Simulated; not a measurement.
# Tb2Sb4Cu2, PBE: a self-consistent calculation at fixed positions

Program: an electronic-structure code (development build), plane waves with its own PAW datasets. The cell is a known structure type with other elements put in, then strained and with its atoms displaced. It was generated, and needn't be a real material.

## Input

Lengths are in Å, energies in eV and positions fractional. Keys for the starting density, mixing and convergence are left out.

```yaml
crystal:
  lattice:
    - [4.230225, -0.060442, -0.045598]
    - [-0.060442, 4.156999, 0.099301]
    - [-0.115732, 0.252032, 10.661425]
  atoms:
    - { symbol: Tb, position: [0.227387, 0.217429, 0.231408] }
    - { symbol: Tb, position: [0.758301, 0.758482, 0.76064] }
    - { symbol: Sb, position: [0.795358, 0.340054, 0.016625] }
    - { symbol: Sb, position: [0.263981, 0.790485, 0.029254] }
    - { symbol: Sb, position: [0.786894, 0.70624, 0.318107] }
    - { symbol: Sb, position: [0.234198, 0.241194, 0.661625] }
    - { symbol: Cu, position: [0.736103, 0.270481, 0.505484] }
    - { symbol: Cu, position: [0.28886, 0.764903, 0.499773] }
kpoints:
  mp_grid: { grid: [4, 4, 2], shift: [0.0, 0.0, 0.0] }
magnetization:
  spin_polarized: false
scf:
  occupations: { method: fermi_dirac }
  lower_state_search: "off"
hamiltonian:
  pseudopotentials: { kind: paw }
  xc: pbe
basis:
  ecutwfc: 420
```

## Result

- Free energy: -59069.2989 eV per cell, -7383.6624 eV per atom (its zero depends on the PAW datasets)
- Energy extrapolated to zero smearing: -59068.4825 eV per cell
- Valence electrons: 136
- k-points at the start of the run: 20
- Spin: not polarised

Electrons near each atom are the smooth valence density's integral over a sphere (radii in Å: Tb 1.40, Sb 1.40, Cu 1.40). The spheres may overlap, only waves up to 11 Å⁻¹ are summed, and the values aren't ionic charges.

| Atom | Electrons |
|---|---|
| Tb 1 | 17.03 |
| Tb 2 | 16.85 |
| Sb 3 | 13.26 |
| Sb 4 | 13.26 |
| Sb 5 | 13.22 |
| Sb 6 | 13.28 |
| Cu 7 | 18.42 |
| Cu 8 | 18.37 |

Long-wave Fourier components of the smooth valence density, as its integral over the cell times exp(-iG·r), in electrons:

| h k l | d, Å | Re | Im |
|---|---|---|---|
| 0 0 1 | 10.651 | -19.0 | -4.28 |
| 0 0 2 | 5.325 | 13.5 | -11.5 |
| 1 0 0 | 4.228 | 3.27 | -0.17 |
| 0 1 0 | 4.152 | -2.44 | 1.23 |
| 1 0 -1 | 3.958 | 16.3 | 2.71 |
| 0 1 1 | 3.932 | -8.37 | 2.92 |
| 1 0 1 | 3.902 | -4.11 | -2.88 |
| 0 1 -1 | 3.808 | 5.83 | 0.66 |
| 0 0 3 | 3.550 | -0.39 | -3.46 |
| 0 1 2 | 3.352 | -24.7 | -4.11 |
| 1 0 -2 | 3.345 | 13.3 | -2.06 |
| 1 0 2 | 3.279 | -27.8 | -1.46 |
| 0 1 -2 | 3.202 | 14.1 | 1.22 |
| 1 -1 0 | 3.005 | -6.10 | -9.55 |

This state isn't known to be the ground state.
